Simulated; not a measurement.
# C7H8, r2SCAN: a self-consistent calculation at fixed positions

Program: an electronic-structure code (development build), plane waves with its own PAW datasets. The cell is a crystal's, with a point defect. It was generated, and needn't be a real material.

## Input

Lengths are in Å, energies in eV and positions fractional. Keys for the starting density, mixing and convergence are left out.

```yaml
crystal:
  lattice:
    - [6.115007, -0.027901, 0.074457]
    - [-0.027901, 6.227169, 0.063914]
    - [0.074457, 0.063914, 6.090845]
  atoms:
    - { symbol: C, position: [0.060158, 0.04977, 0.052777] }
    - { symbol: C, position: [0.443686, 0.946596, 0.545222] }
    - { symbol: C, position: [0.541768, 0.436129, 0.94136] }
    - { symbol: C, position: [0.926617, 0.562001, 0.425287] }
    - { symbol: C, position: [0.949708, 0.941161, 0.945436] }
    - { symbol: C, position: [0.433296, 0.560987, 0.049735] }
    - { symbol: C, position: [0.059577, 0.433925, 0.551619] }
    - { symbol: H, position: [0.160306, 0.168202, 0.145121] }
    - { symbol: H, position: [0.342883, 0.856763, 0.641937] }
    - { symbol: H, position: [0.646142, 0.352036, 0.848476] }
    - { symbol: H, position: [0.851315, 0.650741, 0.351694] }
    - { symbol: H, position: [0.847338, 0.8551, 0.848704] }
    - { symbol: H, position: [0.644401, 0.156996, 0.343448] }
    - { symbol: H, position: [0.35363, 0.64945, 0.144255] }
    - { symbol: H, position: [0.145785, 0.335492, 0.638621] }
kpoints:
  mp_grid: { grid: [3, 3, 3], shift: [0.0, 0.0, 0.0] }
magnetization:
  spin_polarized: false
scf:
  occupations: { method: fermi_dirac }
  lower_state_search: "off"
hamiltonian:
  pseudopotentials: { kind: paw }
  xc: r2scan
total_charge: 2
basis:
  ecutwfc: 500
```

## Result

- Free energy: -1863.4985 eV per cell, -124.2332 eV per atom (its zero depends on the PAW datasets)
- Energy extrapolated to zero smearing: -1863.3658 eV per cell
- Valence electrons: 34
- k-points at the start of the run: 14
- Spin: not polarised

Electrons near each atom are the smooth valence density's integral over a sphere (radii in Å: C 1.06, H 0.66). The spheres may overlap, only waves up to 11 Å⁻¹ are summed, and the values aren't ionic charges.

| Atom | Electrons |
|---|---|
| C 1 | 4.46 |
| C 2 | 3.17 |
| C 3 | 4.44 |
| C 4 | 4.18 |
| C 5 | 4.56 |
| C 6 | 4.51 |
| C 7 | 4.05 |
| H 8 | 0.77 |
| H 9 | 0.96 |
| H 10 | 0.94 |
| H 11 | 1.19 |
| H 12 | 0.90 |
| H 13 | 0.25 |
| H 14 | 1.04 |
| H 15 | 0.98 |

Long-wave Fourier components of the smooth valence density, as its integral over the cell times exp(-iG·r), in electrons:

| h k l | d, Å | Re | Im |
|---|---|---|---|
| 0 1 0 | 6.226 | -3.32 | 1.06 |
| 1 0 0 | 6.113 | 3.38 | -1.65 |
| 0 0 1 | 6.088 | 3.86 | 0.69 |
| 0 1 1 | 4.399 | 3.56 | 0.51 |
| 1 -1 0 | 4.383 | 4.07 | -0.29 |
| 1 0 1 | 4.368 | -2.91 | -0.98 |
| 1 1 0 | 4.342 | 2.57 | -1.68 |
| 0 1 -1 | 4.308 | 1.86 | -1.82 |
| 1 0 -1 | 4.262 | -2.40 | 1.35 |
| 1 1 1 | 3.590 | 16.0 | 2.55 |
| 1 -1 1 | 3.562 | 15.3 | -0.17 |
| 1 -1 -1 | 3.552 | 15.7 | 0.46 |
| 1 1 -1 | 3.483 | 17.4 | 1.93 |
| 0 2 0 | 3.113 | 10.7 | 1.83 |

This state isn't known to be the ground state.
